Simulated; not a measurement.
# Hf2Cl2Zn2Sb2, a composed functional: a self-consistent calculation at fixed positions

Program: an electronic-structure code (development build), plane waves with its own PAW datasets. The cell is a known structure type with other elements put in, at an estimated volume. It was generated, and needn't be a real material.

## Input

Lengths are in Å, energies in eV and positions fractional. Keys for the starting density, mixing and convergence are left out.

```yaml
crystal:
  lattice:
    - [4.378891, 0.0, 0.0]
    - [0.0, 4.378891, 0.0]
    - [0.0, 0.0, 9.647906]
  atoms:
    - { symbol: Hf, position: [0.75, 0.75, 0.35079] }
    - { symbol: Hf, position: [0.25, 0.25, 0.64921] }
    - { symbol: Cl, position: [0.25, 0.75, 0.5] }
    - { symbol: Cl, position: [0.75, 0.25, 0.5] }
    - { symbol: Zn, position: [0.25, 0.75, 0.0] }
    - { symbol: Zn, position: [0.75, 0.25, 0.0] }
    - { symbol: Sb, position: [0.25, 0.25, 0.16604] }
    - { symbol: Sb, position: [0.75, 0.75, 0.83396] }
kpoints:
  mp_grid: { grid: [4, 4, 2], shift: [0.5, 0.5, 0.5] }
magnetization:
  spin_polarized: false
scf:
  occupations: { method: methfessel_paxton, width: 0.1717 }
  lower_state_search: "off"
hamiltonian:
  pseudopotentials: { kind: paw }
  xc:
    exchange: { pbe: { weight: 1.0, kappa: 1.128, mu: 0.2706 } }
    correlation: pbe
basis:
  ecutwfc: 420
```

## Result

- Free energy: -53549.3810 eV per cell, -6693.6726 eV per atom (its zero depends on the PAW datasets)
- Energy extrapolated to zero smearing: -53549.3777 eV per cell
- Valence electrons: 120
- k-points at the start of the run: 3
- Spin: not polarised

Electrons near each atom are the smooth valence density's integral over a sphere (radii in Å: Hf 1.40, Cl 1.28, Zn 1.40, Sb 1.40). The spheres may overlap, only waves up to 11 Å⁻¹ are summed, and the values aren't ionic charges.

| Atom | Electrons |
|---|---|
| Hf 1 | 23.77 |
| Hf 2 | 23.77 |
| Cl 3 | 6.41 |
| Cl 4 | 6.41 |
| Zn 5 | 11.21 |
| Zn 6 | 11.21 |
| Sb 7 | 13.14 |
| Sb 8 | 13.14 |

Long-wave Fourier components of the smooth valence density, as its integral over the cell times exp(-iG·r), in electrons:

| h k l | d, Å | Re | Im |
|---|---|---|---|
| 0 0 1 | 9.648 | -5.07 | 0.00 |
| 0 0 2 | 4.824 | 6.25 | 0.00 |
| 0 1 1 | 3.987 | 13.7 | 0.00 |
| 0 1 -1 | 3.987 | -13.7 | 0.00 |
| 1 0 1 | 3.987 | 13.7 | 0.00 |
| 1 0 -1 | 3.987 | -13.7 | 0.00 |
| 0 1 2 | 3.242 | -51.0 | 0.00 |
| 0 1 -2 | 3.242 | 51.0 | 0.00 |
| 1 0 2 | 3.242 | -51.0 | 0.00 |
| 1 0 -2 | 3.242 | 51.0 | 0.00 |
| 0 0 3 | 3.216 | 25.2 | 0.00 |
| 1 1 0 | 3.096 | -29.3 | 0.00 |
| 1 -1 0 | 3.096 | 29.3 | 0.00 |
| 1 1 1 | 2.948 | 21.4 | 0.00 |

This state isn't known to be the ground state.
